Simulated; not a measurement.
# Ag2La2Ge4, PBEsol: a self-consistent calculation at fixed positions

Program: an electronic-structure code (development build), plane waves with its own PAW datasets. The cell is a known structure type with other elements put in, at an estimated volume, with no exact symmetry. It was generated, and needn't be a real material.

## Input

Lengths are in Å, energies in eV and positions fractional. Keys for the starting density, mixing and convergence are left out.

```yaml
crystal:
  lattice:
    - [4.11500625, 0.00474386, -0.00954615]
    - [0.00474386, 4.12426328, -0.01756105]
    - [-0.02362259, -0.04345735, 10.11546481]
  atoms:
    - { symbol: Ag, position: [0.734691, 0.229697, 0.007552] }
    - { symbol: Ag, position: [0.1916, 0.774339, 0.967804] }
    - { symbol: La, position: [0.279587, 0.194184, 0.760732] }
    - { symbol: La, position: [0.728753, 0.78672, 0.22055] }
    - { symbol: Ge, position: [0.28735, 0.185037, 0.322091] }
    - { symbol: Ge, position: [0.728168, 0.745039, 0.686956] }
    - { symbol: Ge, position: [0.76112, 0.229214, 0.502741] }
    - { symbol: Ge, position: [0.226681, 0.796724, 0.472795] }
kpoints:
  mp_grid: { grid: [5, 5, 2], shift: [0.0, 0.5, 0.0] }
magnetization:
  spin_polarized: false
scf:
  occupations: { method: gaussian, width: 0.0854 }
  lower_state_search: "off"
hamiltonian:
  pseudopotentials: { kind: paw }
  xc: pbesol
basis:
  ecutwfc: 420
```

## Result

- Free energy: -44380.7151 eV per cell, -5547.5894 eV per atom (its zero depends on the PAW datasets)
- Energy extrapolated to zero smearing: -44380.7056 eV per cell
- Valence electrons: 116
- k-points at the start of the run: 26
- Spin: not polarised

Electrons near each atom are the smooth valence density's integral over a sphere (radii in Å: Ag 1.40, La 1.40, Ge 1.40). The spheres may overlap, only waves up to 11 Å⁻¹ are summed, and the values aren't ionic charges.

| Atom | Electrons |
|---|---|
| Ag 1 | 18.14 |
| Ag 2 | 18.14 |
| La 3 | 8.38 |
| La 4 | 8.38 |
| Ge 5 | 13.23 |
| Ge 6 | 12.95 |
| Ge 7 | 12.89 |
| Ge 8 | 13.07 |

Long-wave Fourier components of the smooth valence density, as its integral over the cell times exp(-iG·r), in electrons:

| h k l | d, Å | Re | Im |
|---|---|---|---|
| 0 0 1 | 10.115 | 0.89 | 1.22 |
| 0 0 2 | 5.058 | 24.3 | 7.70 |
| 0 1 0 | 4.124 | 16.7 | 0.71 |
| 1 0 0 | 4.115 | 0.21 | 1.21 |
| 0 1 -1 | 3.830 | 8.19 | 4.70 |
| 1 0 -1 | 3.818 | 9.96 | 0.59 |
| 0 1 1 | 3.808 | -11.9 | -2.73 |
| 1 0 1 | 3.805 | -4.22 | 3.53 |
| 0 0 3 | 3.372 | 21.7 | -1.04 |
| 0 1 -2 | 3.210 | -3.67 | -7.93 |
| 1 0 -2 | 3.199 | -17.6 | -0.05 |
| 1 0 2 | 3.185 | 35.5 | 3.35 |
| 0 1 2 | 3.183 | 9.21 | 1.56 |
| 1 1 0 | 2.916 | 16.7 | 1.03 |

This state isn't known to be the ground state.
